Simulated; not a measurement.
# Ge4Al2Y4, r2SCAN: a self-consistent calculation at fixed positions

Program: an electronic-structure code (development build), plane waves with its own PAW datasets. The cell is a known structure type with other elements put in, at an estimated volume. It was generated, and needn't be a real material.

## Input

Lengths are in Å, energies in eV and positions fractional. Keys for the starting density, mixing and convergence are left out.

```yaml
crystal:
  lattice:
    - [7.181053, 0.0, 0.0]
    - [0.0, 7.181053, 0.0]
    - [0.0, 0.0, 4.218019]
  atoms:
    - { symbol: Ge, position: [0.12245, 0.62245, 0.5] }
    - { symbol: Ge, position: [0.37755, 0.12245, 0.5] }
    - { symbol: Ge, position: [0.87755, 0.37755, 0.5] }
    - { symbol: Ge, position: [0.62245, 0.87755, 0.5] }
    - { symbol: Al, position: [0.0, 0.0, 0.5] }
    - { symbol: Al, position: [0.5, 0.5, 0.5] }
    - { symbol: "Y", position: [0.17746, 0.32254, 0.0] }
    - { symbol: "Y", position: [0.67746, 0.17746, 0.0] }
    - { symbol: "Y", position: [0.82254, 0.67746, 0.0] }
    - { symbol: "Y", position: [0.32254, 0.82254, 0.0] }
kpoints:
  mp_grid: { grid: [3, 3, 4], shift: [0.0, 0.0, 0.0] }
magnetization:
  spin_polarized: false
scf:
  occupations: { method: fermi_dirac }
  lower_state_search: "off"
hamiltonian:
  pseudopotentials: { kind: paw }
  xc: r2scan
basis:
  ecutwfc: 500
```

## Result

- Free energy: -33739.3862 eV per cell, -3373.9386 eV per atom (its zero depends on the PAW datasets)
- Energy extrapolated to zero smearing: -33739.3303 eV per cell
- Valence electrons: 106
- k-points at the start of the run: 9
- Spin: not polarised

Electrons near each atom are the smooth valence density's integral over a sphere (radii in Å: Ge 1.40, Al 1.40, Y 1.40). The spheres may overlap, only waves up to 11 Å⁻¹ are summed, and the values aren't ionic charges.

| Atom | Electrons |
|---|---|
| Ge 1 | 13.20 |
| Ge 2 | 13.20 |
| Ge 3 | 13.20 |
| Ge 4 | 13.20 |
| Al 5 | 1.79 |
| Al 6 | 1.79 |
| Y 7 | 8.90 |
| Y 8 | 8.90 |
| Y 9 | 8.90 |
| Y 10 | 8.90 |

Long-wave Fourier components of the smooth valence density, as the integral over the cell of the density times exp(-iG·r), in electrons:

| h k l | d, Å | Re | Im |
|---|---|---|---|
| 1 1 0 | 5.078 | -27.9 | 0.00 |
| 1 -1 0 | 5.078 | -27.9 | 0.00 |
| 0 0 1 | 4.218 | -19.3 | 0.00 |
| 0 2 0 | 3.591 | -12.3 | 0.00 |
| 2 0 0 | 3.591 | -12.3 | 0.00 |
| 1 1 1 | 3.245 | 15.2 | 0.00 |
| 1 1 -1 | 3.245 | 15.2 | 0.00 |
| 1 -1 1 | 3.245 | 15.2 | 0.00 |
| 1 -1 -1 | 3.245 | 15.2 | 0.00 |
| 1 2 0 | 3.212 | -12.3 | 0.00 |
| 1 -2 0 | 3.212 | 12.3 | 0.00 |
| 2 1 0 | 3.212 | 12.3 | 0.00 |
| 2 -1 0 | 3.212 | -12.3 | 0.00 |
| 0 2 1 | 2.734 | -12.9 | 0.00 |

This state isn't known to be the ground state.
